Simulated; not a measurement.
# Ti4C4, r2SCAN: a self-consistent calculation at fixed positions

Program: an electronic-structure code (development build), plane waves with its own PAW datasets. The cell is disordered. It was generated, and needn't be a real material.

## Input

Lengths are in Å, energies in eV and positions fractional. Keys for the starting density, mixing and convergence are left out.

```yaml
crystal:
  lattice:
    - [4.579957, 0.969372, 0.003253]
    - [0.304229, 4.012914, 0.505211]
    - [0.219822, 0.918283, 4.567448]
  atoms:
    - { symbol: Ti, position: [0.020139, 0.956739, 0.685987] }
    - { symbol: Ti, position: [0.446738, 0.646732, 0.10132] }
    - { symbol: Ti, position: [0.040879, 0.220969, 0.106087] }
    - { symbol: Ti, position: [0.553273, 0.873333, 0.521742] }
    - { symbol: C, position: [0.909622, 0.498459, 0.41601] }
    - { symbol: C, position: [0.630635, 0.146703, 0.034015] }
    - { symbol: C, position: [0.383487, 0.20902, 0.789367] }
    - { symbol: C, position: [0.621539, 0.344253, 0.541751] }
kpoints:
  mp_grid: { grid: [4, 5, 4], shift: [0.5, 0.5, 0.0] }
magnetization:
  spin_polarized: false
scf:
  occupations: { method: fermi_dirac }
  lower_state_search: "off"
hamiltonian:
  pseudopotentials: { kind: paw }
  xc: r2scan
basis:
  ecutwfc: 500
```

## Result

- Free energy: -11018.4527 eV per cell, -1377.3066 eV per atom (its zero depends on the PAW datasets)
- Energy extrapolated to zero smearing: -11018.3731 eV per cell
- Valence electrons: 64
- k-points at the start of the run: 40
- Spin: not polarised

Electrons near each atom are the smooth valence density's integral over a sphere (radii in Å: Ti 1.40, C 1.06). The spheres may overlap, only waves up to 11 Å⁻¹ are summed, and the values aren't ionic charges.

| Atom | Electrons |
|---|---|
| Ti 1 | 11.57 |
| Ti 2 | 11.58 |
| Ti 3 | 11.61 |
| Ti 4 | 12.04 |
| C 5 | 3.93 |
| C 6 | 4.02 |
| C 7 | 4.18 |
| C 8 | 4.33 |

Long-wave Fourier components of the smooth valence density, as its integral over the cell times exp(-iG·r), in electrons:

| h k l | d, Å | Re | Im |
|---|---|---|---|
| 1 0 0 | 4.496 | -3.39 | 0.54 |
| 0 1 0 | 3.705 | 8.68 | -0.47 |
| 0 1 1 | 3.404 | -7.26 | 3.05 |
| 1 1 0 | 3.325 | 5.34 | -11.7 |
| 1 0 -1 | 3.154 | 1.96 | -9.89 |
| 1 0 1 | 3.149 | 2.23 | -4.17 |
| 1 1 1 | 3.100 | -1.39 | -0.94 |
| 1 -1 0 | 2.547 | 4.77 | 10.2 |
| 0 1 -1 | 2.485 | -3.87 | -14.8 |
| 1 -1 -1 | 2.444 | -5.68 | 2.28 |
| 1 1 -1 | 2.361 | 13.2 | -4.27 |
| 2 0 0 | 2.248 | 19.7 | -4.41 |
| 0 1 2 | 2.224 | -1.08 | -1.92 |
| 0 0 2 | 2.209 | 6.72 | -15.3 |

This state isn't known to be the ground state.
